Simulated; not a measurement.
# Co2Si4Sc2Ru2, r2SCAN: a self-consistent calculation at fixed positions

Program: an electronic-structure code (development build), plane waves with its own PAW datasets. The cell is a stack of two films. It was generated, and needn't be a real material.

## Input

Lengths are in Å, energies in eV and positions fractional. Keys for the starting density, mixing and convergence are left out.

```yaml
crystal:
  lattice:
    - [3.442261, 0.009681, -0.007381]
    - [-0.923515, 3.344146, -0.074024]
    - [-0.028519, -0.316726, 13.478318]
  atoms:
    - { symbol: Co, position: [0.764561, 0.671786, 0.12425] }
    - { symbol: Co, position: [0.450431, 0.035192, 0.376938] }
    - { symbol: Si, position: [0.440892, 0.01267, 0.187258] }
    - { symbol: Si, position: [0.122195, 0.347375, 0.441014] }
    - { symbol: Si, position: [0.098438, 0.323987, 0.062843] }
    - { symbol: Si, position: [0.770625, 0.692303, 0.311769] }
    - { symbol: Sc, position: [0.36965, 0.722928, 0.70434] }
    - { symbol: Sc, position: [0.353953, 0.696209, 0.910628] }
    - { symbol: Ru, position: [0.864713, 0.208344, 0.588823] }
    - { symbol: Ru, position: [0.876767, 0.191114, 0.81077] }
kpoints:
  mp_grid: { grid: [5, 5, 2], shift: [0.0, 0.5, 0.0] }
magnetization:
  spin_polarized: false
scf:
  occupations: { method: fermi_dirac }
  lower_state_search: "off"
hamiltonian:
  pseudopotentials: { kind: paw }
  xc: r2scan
basis:
  ecutwfc: 500
```

## Result

- Free energy: -28879.7182 eV per cell, -2887.9718 eV per atom (its zero depends on the PAW datasets)
- Energy extrapolated to zero smearing: -28879.6170 eV per cell
- Valence electrons: 104
- k-points at the start of the run: 26
- Spin: not polarised

Electrons near each atom are the smooth valence density's integral over a sphere (radii in Å: Co 1.39, Si 1.40, Sc 1.40, Ru 1.40). The spheres may overlap, only waves up to 11 Å⁻¹ are summed, and the values aren't ionic charges.

| Atom | Electrons |
|---|---|
| Co 1 | 17.65 |
| Co 2 | 17.62 |
| Si 3 | 3.96 |
| Si 4 | 4.16 |
| Si 5 | 3.84 |
| Si 6 | 3.88 |
| Sc 7 | 9.87 |
| Sc 8 | 9.84 |
| Ru 9 | 15.15 |
| Ru 10 | 15.33 |

Long-wave Fourier components of the smooth valence density, as its integral over the cell times exp(-iG·r), in electrons:

| h k l | d, Å | Re | Im |
|---|---|---|---|
| 0 0 1 | 13.468 | -1.54 | 5.37 |
| 0 0 2 | 6.734 | -7.35 | 0.30 |
| 0 0 3 | 4.489 | -5.37 | -13.6 |
| 0 0 4 | 3.367 | -34.3 | -7.06 |
| 0 1 0 | 3.344 | 9.28 | 0.73 |
| 1 0 0 | 3.320 | -4.70 | 13.1 |
| 0 1 -1 | 3.281 | -26.4 | 20.6 |
| 1 0 -1 | 3.236 | 0.92 | -7.43 |
| 1 0 1 | 3.212 | 7.56 | 16.7 |
| 0 1 1 | 3.211 | -4.36 | 15.7 |
| 0 1 -2 | 3.052 | -11.7 | -18.6 |
| 1 0 -2 | 2.998 | -18.1 | 13.2 |
| 1 0 2 | 2.959 | 20.6 | -16.0 |
| 0 1 2 | 2.941 | 6.61 | 14.1 |

This state isn't known to be the ground state.
